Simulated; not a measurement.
# F6KYCs2, RPBE with spin-orbit coupling: a self-consistent calculation at fixed positions

Program: an electronic-structure code (development build), plane waves with its own PAW datasets. The cell is strained, with displaced atoms. It was generated, and needn't be a real material.

## Input

Lengths are in Å, energies in eV and positions fractional. Keys for the starting density, mixing and convergence are left out.

```yaml
crystal:
  lattice:
    - [-0.021311, 4.734042, 4.705657]
    - [4.705396, 0.024201, 4.660145]
    - [4.731632, 4.714766, -0.002035]
  atoms:
    - { symbol: F, position: [0.781616, 0.235593, 0.216198] }
    - { symbol: F, position: [0.187803, 0.78619, 0.249266] }
    - { symbol: F, position: [0.252125, 0.761649, 0.767099] }
    - { symbol: F, position: [0.808125, 0.217419, 0.756634] }
    - { symbol: F, position: [0.270199, 0.268716, 0.729275] }
    - { symbol: F, position: [0.774632, 0.764552, 0.227425] }
    - { symbol: K, position: [0.481339, 0.515764, 0.456204] }
    - { symbol: "Y", position: [0.017309, 0.999279, 0.988725] }
    - { symbol: Cs, position: [0.247695, 0.241289, 0.230259] }
    - { symbol: Cs, position: [0.747229, 0.718829, 0.767861] }
kpoints:
  mp_grid: { grid: [4, 4, 4], shift: [0.5, 0.5, 0.0] }
magnetization:
  noncollinear: true
  spin_orbit: true
scf:
  occupations: { method: fermi_dirac, width: 0.0351 }
hamiltonian:
  pseudopotentials: { kind: paw_fr }
  xc: rpbe
basis:
  ecutwfc: 420
```

## Result

- Free energy: -21645.7867 eV per cell, -2164.5787 eV per atom (its zero depends on the PAW datasets)
- Energy extrapolated to zero smearing: -21645.7867 eV per cell
- Valence electrons: 80
- k-points at the start of the run: 32
- Spin: spinor wavefunctions, with every site's spin moment under 0.01 μB

Electrons near each atom are the smooth valence density's integral over a sphere (radii in Å: F 0.96, K 1.40, Y 1.40, Cs 1.40). The spheres may overlap, only waves up to 11 Å⁻¹ are summed, and the values aren't ionic charges.

| Atom | Electrons |
|---|---|
| F 1 | 6.73 |
| F 2 | 6.77 |
| F 3 | 6.72 |
| F 4 | 6.73 |
| F 5 | 6.72 |
| F 6 | 6.71 |
| K 7 | 8.02 |
| Y 8 | 9.14 |
| Cs 9 | 6.71 |
| Cs 10 | 6.71 |

Long-wave Fourier components of the smooth valence density, as its integral over the cell times exp(-iG·r), in electrons:

| h k l | d, Å | Re | Im |
|---|---|---|---|
| 1 0 0 | 5.470 | 7.27 | -1.79 |
| 0 0 1 | 5.440 | 5.12 | -1.24 |
| 1 1 1 | 5.437 | 5.03 | -2.54 |
| 0 1 0 | 5.400 | 3.86 | 0.61 |
| 0 1 1 | 4.729 | 16.6 | -0.43 |
| 1 0 1 | 4.712 | 17.0 | 1.40 |
| 1 1 0 | 4.684 | 16.6 | -0.28 |
| 1 0 -1 | 3.345 | 7.07 | 3.50 |
| 1 1 2 | 3.340 | 6.81 | 4.97 |
| 2 1 1 | 3.337 | 8.46 | 3.76 |
| 1 -1 0 | 3.336 | 9.09 | 0.40 |
| 1 2 1 | 3.311 | 7.10 | 5.40 |
| 0 1 -1 | 3.307 | 6.92 | 0.62 |
| 1 -1 -1 | 2.858 | 3.04 | 0.11 |

This state isn't known to be the ground state.
